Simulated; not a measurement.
# Ag8Te4, r2SCAN: a self-consistent calculation at fixed positions

Program: an electronic-structure code (development build), plane waves with its own PAW datasets. The cell is a known structure type with other elements put in, then strained and with its atoms displaced. It was generated, and needn't be a real material.

## Input

Lengths are in Å, energies in eV and positions fractional. Keys for the starting density, mixing and convergence are left out.

```yaml
crystal:
  lattice:
    - [4.485682, 0.019706, -0.018378]
    - [0.032132, 7.300687, 0.045333]
    - [-0.032951, 0.049847, 8.085693]
  atoms:
    - { symbol: Ag, position: [0.867114, 0.097765, 0.438224] }
    - { symbol: Ag, position: [0.660828, 0.879274, 0.944874] }
    - { symbol: Ag, position: [0.353427, 0.397541, 0.56267] }
    - { symbol: Ag, position: [0.112597, 0.620108, 0.055708] }
    - { symbol: Ag, position: [0.502587, 0.785969, 0.377007] }
    - { symbol: Ag, position: [0.021546, 0.208351, 0.882349] }
    - { symbol: Ag, position: [0.970874, 0.718663, 0.616351] }
    - { symbol: Ag, position: [0.462756, 0.268962, 0.13497] }
    - { symbol: Te, position: [0.098667, 0.990069, 0.144418] }
    - { symbol: Te, position: [0.416763, 0.967219, 0.643588] }
    - { symbol: Te, position: [0.598091, 0.49512, 0.837917] }
    - { symbol: Te, position: [0.85784, 0.48533, 0.352859] }
kpoints:
  mp_grid: { grid: [4, 3, 3], shift: [0.0, 0.5, 0.0] }
magnetization:
  spin_polarized: false
scf:
  occupations: { method: fermi_dirac }
  lower_state_search: "off"
hamiltonian:
  pseudopotentials: { kind: paw }
  xc: r2scan
basis:
  ecutwfc: 500
```

## Result

- Free energy: -88810.7495 eV per cell, -7400.8958 eV per atom (its zero depends on the PAW datasets)
- Energy extrapolated to zero smearing: -88810.7479 eV per cell
- Valence electrons: 216
- k-points at the start of the run: 19
- Spin: not polarised

Electrons near each atom are the smooth valence density's integral over a sphere (radii in Å: Ag 1.40, Te 1.40). The spheres may overlap, only waves up to 11 Å⁻¹ are summed, and the values aren't ionic charges.

| Atom | Electrons |
|---|---|
| Ag 1 | 18.06 |
| Ag 2 | 18.09 |
| Ag 3 | 18.08 |
| Ag 4 | 18.02 |
| Ag 5 | 18.14 |
| Ag 6 | 18.03 |
| Ag 7 | 18.08 |
| Ag 8 | 18.03 |
| Te 9 | 14.30 |
| Te 10 | 14.25 |
| Te 11 | 14.21 |
| Te 12 | 14.22 |

Long-wave Fourier components of the smooth valence density, as the integral over the cell of the density times exp(-iG·r), in electrons:

| h k l | d, Å | Re | Im |
|---|---|---|---|
| 0 0 1 | 8.085 | -1.72 | -1.12 |
| 0 1 0 | 7.300 | 2.92 | 5.46 |
| 0 1 1 | 5.452 | -0.63 | -11.0 |
| 0 1 -1 | 5.385 | 5.39 | -4.27 |
| 1 0 0 | 4.485 | 1.66 | 3.00 |
| 0 0 2 | 4.043 | 31.8 | -1.10 |
| 1 0 -1 | 3.936 | 6.99 | -2.99 |
| 1 0 1 | 3.909 | 4.99 | -6.72 |
| 1 1 0 | 3.837 | -5.83 | 6.33 |
| 1 -1 0 | 3.807 | 10.7 | 6.08 |
| 0 2 0 | 3.650 | 0.76 | 5.65 |
| 0 1 2 | 3.555 | 6.80 | 5.06 |
| 0 1 -2 | 3.518 | -0.09 | 5.18 |
| 1 1 -1 | 3.467 | -1.74 | 11.6 |

This state isn't known to be the ground state.
